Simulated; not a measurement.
# Re2Ga2Si2, PBEsol: a self-consistent calculation at fixed positions

Program: an electronic-structure code (development build), plane waves with its own PAW datasets. The cell is strained, with displaced atoms. It was generated, and needn't be a real material.

## Input

Lengths are in Å, energies in eV and positions fractional. Keys for the starting density, mixing and convergence are left out.

```yaml
crystal:
  lattice:
    - [3.289026, 0.029251, -0.034543]
    - [0.029251, 3.06497, -0.02728]
    - [-0.087098, -0.068785, 8.339083]
  atoms:
    - { symbol: Re, position: [0.755818, 0.760192, 0.729899] }
    - { symbol: Re, position: [0.253495, 0.261162, 0.271116] }
    - { symbol: Ga, position: [0.233787, 0.204102, 0.91341] }
    - { symbol: Ga, position: [0.754529, 0.779211, 0.08191] }
    - { symbol: Si, position: [0.748762, 0.74849, 0.422921] }
    - { symbol: Si, position: [0.241243, 0.281798, 0.573841] }
kpoints:
  mp_grid: { grid: [6, 6, 2], shift: [0.5, 0.5, 0.5] }
magnetization:
  spin_polarized: false
scf:
  occupations: { method: fermi_dirac }
  lower_state_search: "off"
hamiltonian:
  pseudopotentials: { kind: paw }
  xc: pbesol
basis:
  ecutwfc: 420
```

## Result

- Free energy: -30205.4787 eV per cell, -5034.2464 eV per atom (its zero depends on the PAW datasets)
- Energy extrapolated to zero smearing: -30205.4704 eV per cell
- Valence electrons: 64
- k-points at the start of the run: 36
- Spin: not polarised

Electrons near each atom are the smooth valence density's integral over a sphere (radii in Å: Re 1.40, Ga 1.40, Si 1.40). The spheres may overlap, only waves up to 11 Å⁻¹ are summed, and the values aren't ionic charges.

| Atom | Electrons |
|---|---|
| Re 1 | 13.85 |
| Re 2 | 13.83 |
| Ga 3 | 12.41 |
| Ga 4 | 12.36 |
| Si 5 | 3.94 |
| Si 6 | 3.93 |

Long-wave Fourier components of the smooth valence density, as its integral over the cell times exp(-iG·r), in electrons:

| h k l | d, Å | Re | Im |
|---|---|---|---|
| 0 0 1 | 8.337 | 11.5 | 0.26 |
| 0 0 2 | 4.168 | -8.23 | 0.50 |
| 1 0 0 | 3.288 | 1.45 | 0.04 |
| 1 0 -1 | 3.081 | 7.52 | -0.66 |
| 0 1 0 | 3.064 | 4.01 | 0.25 |
| 1 0 1 | 3.037 | -5.44 | 1.13 |
| 0 1 -1 | 2.892 | 9.86 | -1.13 |
| 0 1 1 | 2.861 | -2.17 | 1.83 |
| 0 0 3 | 2.779 | 5.29 | -0.08 |
| 1 0 -2 | 2.608 | -16.7 | 0.00 |
| 1 0 2 | 2.556 | 17.3 | 0.81 |
| 0 1 -2 | 2.489 | -14.5 | -0.17 |
| 0 1 2 | 2.449 | 17.9 | 1.09 |
| 1 1 0 | 2.262 | -26.2 | -0.17 |

This state isn't known to be the ground state.
